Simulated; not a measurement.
# Rb4Cd2Na2O8, r2SCAN: a self-consistent calculation at fixed positions

Program: an electronic-structure code (development build), plane waves with its own PAW datasets. The cell is a known structure type with other elements put in, then strained and with its atoms displaced. It was generated, and needn't be a real material.

## Input

Lengths are in Å, energies in eV and positions fractional. Keys for the starting density, mixing and convergence are left out.

```yaml
crystal:
  lattice:
    - [5.778555, -0.014131, 0.024564]
    - [-0.014309, 5.968626, -0.034919]
    - [-0.268201, -0.045637, 7.888247]
  atoms:
    - { symbol: Rb, position: [0.297507, 0.251008, 0.505259] }
    - { symbol: Rb, position: [0.698918, 0.745409, 0.490969] }
    - { symbol: Rb, position: [0.854186, 0.248715, 0.825405] }
    - { symbol: Rb, position: [0.146593, 0.749199, 0.177688] }
    - { symbol: Cd, position: [0.787179, 0.250071, 0.266042] }
    - { symbol: Cd, position: [0.21972, 0.745985, 0.742541] }
    - { symbol: Na, position: [0.364844, 0.247902, 0.022624] }
    - { symbol: Na, position: [0.63596, 0.754817, 0.969833] }
    - { symbol: O, position: [0.794779, 0.252644, 0.473175] }
    - { symbol: O, position: [0.200397, 0.749192, 0.535008] }
    - { symbol: O, position: [0.047532, 0.241336, 0.183712] }
    - { symbol: O, position: [0.943578, 0.748594, 0.816336] }
    - { symbol: O, position: [0.64794, 0.024245, 0.178898] }
    - { symbol: O, position: [0.354241, 0.514701, 0.814999] }
    - { symbol: O, position: [0.363967, 0.980475, 0.820901] }
    - { symbol: O, position: [0.638394, 0.477021, 0.179469] }
kpoints:
  mp_grid: { grid: [3, 3, 3], shift: [0.5, 0.0, 0.5] }
magnetization:
  spin_polarized: false
scf:
  occupations: { method: fermi_dirac, width: 0.0104 }
  lower_state_search: "off"
hamiltonian:
  pseudopotentials: { kind: paw }
  xc: r2scan
basis:
  ecutwfc: 500
```

## Result

- Free energy: -37152.0253 eV per cell, -2322.0016 eV per atom (its zero depends on the PAW datasets)
- Energy extrapolated to zero smearing: -37152.0195 eV per cell
- Valence electrons: 142
- k-points at the start of the run: 14
- Spin: not polarised

Electrons near each atom are the smooth valence density's integral over a sphere (radii in Å: Rb 1.40, Cd 1.40, Na 1.40, O 0.95). The spheres may overlap, only waves up to 11 Å⁻¹ are summed, and the values aren't ionic charges.

| Atom | Electrons |
|---|---|
| Rb 1 | 7.49 |
| Rb 2 | 7.49 |
| Rb 3 | 7.48 |
| Rb 4 | 7.47 |
| Cd 5 | 22.07 |
| Cd 6 | 21.95 |
| Na 7 | 8.50 |
| Na 8 | 8.52 |
| O 9 | 5.88 |
| O 10 | 5.87 |
| O 11 | 5.85 |
| O 12 | 5.78 |
| O 13 | 5.79 |
| O 14 | 5.81 |
| O 15 | 5.77 |
| O 16 | 5.74 |

Long-wave Fourier components of the smooth valence density, as its integral over the cell times exp(-iG·r), in electrons:

| h k l | d, Å | Re | Im |
|---|---|---|---|
| 0 0 1 | 7.889 | 8.49 | 0.64 |
| 0 1 0 | 5.968 | -0.22 | -0.46 |
| 1 0 0 | 5.776 | 0.72 | 0.30 |
| 0 1 -1 | 4.787 | 39.4 | 1.24 |
| 0 1 1 | 4.733 | -37.3 | -0.09 |
| 1 0 -1 | 4.728 | -44.2 | 0.45 |
| 1 0 1 | 4.596 | 27.7 | -1.51 |
| 1 -1 0 | 4.161 | -26.3 | 1.09 |
| 1 1 0 | 4.140 | 26.3 | 0.18 |
| 0 0 2 | 3.945 | -22.8 | 1.96 |
| 1 1 -1 | 3.711 | -1.69 | 1.60 |
| 1 -1 -1 | 3.701 | 2.45 | 0.42 |
| 1 -1 1 | 3.661 | 15.5 | -0.47 |
| 1 1 1 | 3.622 | -17.2 | -0.48 |

This state isn't known to be the ground state.
